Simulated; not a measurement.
# ErIn3, a composed functional: a self-consistent calculation at fixed positions

Program: an electronic-structure code (development build), plane waves with its own PAW datasets. The cell is a known structure type with other elements put in, then strained and with its atoms displaced. It was generated, and needn't be a real material.

## Input

Lengths are in Å, energies in eV and positions fractional. Keys for the starting density, mixing and convergence are left out.

```yaml
crystal:
  lattice:
    - [4.824734, 0.021714, 0.006094]
    - [0.021714, 4.81664, 0.001986]
    - [0.006094, 0.001986, 4.801996]
  atoms:
    - { symbol: Er, position: [0.016305, 0.99472, 0.039764] }
    - { symbol: In, position: [0.079955, 0.591407, 0.445462] }
    - { symbol: In, position: [0.467788, 0.916273, 0.546688] }
    - { symbol: In, position: [0.52437, 0.539055, 0.119405] }
kpoints:
  mp_grid: { grid: [4, 4, 4], shift: [0.0, 0.0, 0.0] }
magnetization:
  spin_polarized: false
scf:
  occupations: { method: fermi_dirac }
  lower_state_search: "off"
hamiltonian:
  pseudopotentials: { kind: paw }
  xc: { exchange: slater, correlation: none }
basis:
  ecutwfc: 420
```

## Result

- Free energy: -27662.7155 eV per cell, -6915.6789 eV per atom (its zero depends on the PAW datasets)
- Energy extrapolated to zero smearing: -27662.4165 eV per cell
- Valence electrons: 61
- k-points at the start of the run: 36
- Spin: not polarised

Electrons near each atom are the smooth valence density's integral over a sphere (radii in Å: Er 1.40, In 1.40). The spheres may overlap, only waves up to 11 Å⁻¹ are summed, and the values aren't ionic charges.

| Atom | Electrons |
|---|---|
| Er 1 | 19.96 |
| In 2 | 11.68 |
| In 3 | 11.59 |
| In 4 | 11.54 |

Long-wave Fourier components of the smooth valence density, as its integral over the cell times exp(-iG·r), in electrons:

| h k l | d, Å | Re | Im |
|---|---|---|---|
| 1 0 0 | 4.825 | 6.90 | -7.27 |
| 0 1 0 | 4.816 | 8.50 | 13.8 |
| 0 0 1 | 4.802 | 5.66 | -11.9 |
| 1 1 0 | 3.424 | 13.1 | -2.49 |
| 1 0 1 | 3.408 | 9.50 | 1.68 |
| 0 1 1 | 3.402 | 10.7 | -0.17 |
| 0 1 -1 | 3.399 | 6.97 | -12.3 |
| 1 0 -1 | 3.399 | 10.3 | 7.85 |
| 1 -1 0 | 3.393 | 7.48 | 0.60 |
| 1 1 1 | 2.791 | 27.5 | -12.5 |
| 1 1 -1 | 2.785 | 24.7 | 3.95 |
| 1 -1 1 | 2.773 | 30.3 | -10.7 |
| 1 -1 -1 | 2.770 | 31.9 | 4.68 |
| 2 0 0 | 2.412 | 26.5 | -7.00 |

This state isn't known to be the ground state.
